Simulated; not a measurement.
# IAs4O6K, PBE: a self-consistent calculation at fixed positions

Program: an electronic-structure code (development build), plane waves with its own PAW datasets. The cell matches entry 1539001 of the Crystallography Open Database, at 1.012 times its volume per atom.

## Input

Lengths are in Å, energies in eV and positions fractional. Keys for the starting density, mixing and convergence are left out.

```yaml
crystal:
  lattice:
    - [2.651396, 4.592353, 0.0]
    - [-2.651396, 4.592353, 0.0]
    - [0.0, 0.0, 9.206837]
  atoms:
    - { symbol: I, position: [0.0, 0.0, 0.0] }
    - { symbol: As, position: [0.3333, 0.3334, 0.21503] }
    - { symbol: As, position: [0.6666, 0.6667, 0.21503] }
    - { symbol: As, position: [0.3333, 0.3334, 0.78497] }
    - { symbol: As, position: [0.6667, 0.6667, 0.78497] }
    - { symbol: O, position: [0.5, 0.5, 0.3209] }
    - { symbol: O, position: [0.5, 0.0, 0.3209] }
    - { symbol: O, position: [0.0, 0.5, 0.3209] }
    - { symbol: O, position: [0.0, 0.5, 0.6791] }
    - { symbol: O, position: [0.5, 0.0, 0.6791] }
    - { symbol: O, position: [0.5, 0.5, 0.6791] }
    - { symbol: K, position: [0.0, 0.0, 0.5] }
kpoints:
  mp_grid: { grid: [4, 4, 2], shift: [0.0, 0.0, 0.0] }
magnetization:
  spin_polarized: false
scf:
  occupations: { method: fermi_dirac }
  lower_state_search: "off"
hamiltonian:
  pseudopotentials: { kind: paw }
  xc: pbe
basis:
  ecutwfc: 420
```

## Result

- Free energy: -31880.2888 eV per cell, -2656.6907 eV per atom (its zero depends on the PAW datasets)
- Energy extrapolated to zero smearing: -31880.2888 eV per cell
- Valence electrons: 122
- k-points at the start of the run: 14
- Spin: not polarised

Electrons near each atom are the smooth valence density's integral over a sphere (radii in Å: I 1.40, As 1.40, O 0.95, K 1.40). The spheres may overlap, only waves up to 11 Å⁻¹ are summed, and the values aren't ionic charges.

| Atom | Electrons |
|---|---|
| I 1 | 15.12 |
| As 2 | 14.98 |
| As 3 | 14.98 |
| As 4 | 14.98 |
| As 5 | 14.98 |
| O 6 | 5.77 |
| O 7 | 5.77 |
| O 8 | 5.77 |
| O 9 | 5.77 |
| O 10 | 5.77 |
| O 11 | 5.77 |
| K 12 | 7.78 |

Long-wave Fourier components of the smooth valence density, as the integral over the cell of the density times exp(-iG·r), in electrons:

| h k l | d, Å | Re | Im |
|---|---|---|---|
| 0 0 1 | 9.207 | 4.97 | 0.00 |
| 0 0 2 | 4.603 | -43.5 | 0.00 |
| 1 1 0 | 4.592 | -14.9 | 0.00 |
| 1 0 0 | 4.592 | -14.9 | 0.00 |
| 0 1 0 | 4.592 | -14.9 | 0.01 |
| 1 0 1 | 4.109 | 5.57 | 0.01 |
| 1 0 -1 | 4.109 | 5.58 | -0.01 |
| 1 1 1 | 4.109 | 5.57 | -0.01 |
| 1 1 -1 | 4.109 | 5.58 | 0.01 |
| 0 1 1 | 4.109 | 5.58 | 0.00 |
| 0 1 -1 | 4.109 | 5.58 | 0.00 |
| 1 1 2 | 3.251 | 40.7 | -0.01 |
| 1 1 -2 | 3.251 | 40.7 | 0.00 |
| 1 0 2 | 3.251 | 40.7 | 0.01 |

This state isn't known to be the ground state.
